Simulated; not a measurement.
# W2Se4, RPBE: a self-consistent calculation at fixed positions

Program: an electronic-structure code (development build), plane waves with its own PAW datasets. The cell is disordered. It was generated, and needn't be a real material.

## Input

Lengths are in Å, energies in eV and positions fractional. Keys for the starting density, mixing and convergence are left out.

```yaml
crystal:
  lattice:
    - [4.852342, -0.4443, 0.325038]
    - [0.028962, 4.029831, 0.272312]
    - [-0.14837, -0.454243, 6.388652]
  atoms:
    - { symbol: W, position: [0.014475, 0.462042, 0.340679] }
    - { symbol: W, position: [0.403906, 0.500278, 0.878713] }
    - { symbol: Se, position: [0.877838, 0.891806, 0.012531] }
    - { symbol: Se, position: [0.649065, 0.907486, 0.52975] }
    - { symbol: Se, position: [0.393953, 0.999805, 0.194424] }
    - { symbol: Se, position: [0.145317, 0.976184, 0.642097] }
kpoints:
  mp_grid: { grid: [4, 5, 3], shift: [0.5, 0.5, 0.5] }
magnetization:
  spin_polarized: false
scf:
  occupations: { method: fermi_dirac }
  lower_state_search: "off"
hamiltonian:
  pseudopotentials: { kind: paw }
  xc: rpbe
basis:
  ecutwfc: 420
```

## Result

- Free energy: -42687.6381 eV per cell, -7114.6064 eV per atom (its zero depends on the PAW datasets)
- Energy extrapolated to zero smearing: -42687.4939 eV per cell
- Valence electrons: 92
- k-points at the start of the run: 30
- Spin: not polarised

Electrons near each atom are the smooth valence density's integral over a sphere (radii in Å: W 1.40, Se 1.40). The spheres may overlap, only waves up to 11 Å⁻¹ are summed, and the values aren't ionic charges.

| Atom | Electrons |
|---|---|
| W 1 | 11.97 |
| W 2 | 11.96 |
| Se 3 | 14.93 |
| Se 4 | 15.08 |
| Se 5 | 15.06 |
| Se 6 | 15.14 |

Long-wave Fourier components of the smooth valence density, as its integral over the cell times exp(-iG·r), in electrons:

| h k l | d, Å | Re | Im |
|---|---|---|---|
| 0 0 1 | 6.399 | -1.70 | -2.61 |
| 1 0 0 | 4.862 | 1.20 | -5.76 |
| 0 1 0 | 4.027 | 26.7 | 14.6 |
| 1 0 1 | 3.967 | -0.28 | -1.10 |
| 1 0 -1 | 3.782 | -4.37 | -1.14 |
| 0 1 1 | 3.408 | -9.08 | 1.24 |
| 0 1 -1 | 3.407 | -1.84 | 0.77 |
| 1 -1 0 | 3.229 | 6.34 | 2.44 |
| 0 0 2 | 3.199 | 7.71 | -9.21 |
| 1 1 0 | 2.987 | -10.7 | 3.36 |
| 1 -1 1 | 2.922 | 11.0 | 16.3 |
| 1 -1 -1 | 2.845 | 14.1 | -24.2 |
| 1 1 1 | 2.739 | 7.02 | 32.4 |
| 1 0 2 | 2.736 | -0.17 | 21.8 |

This state isn't known to be the ground state.
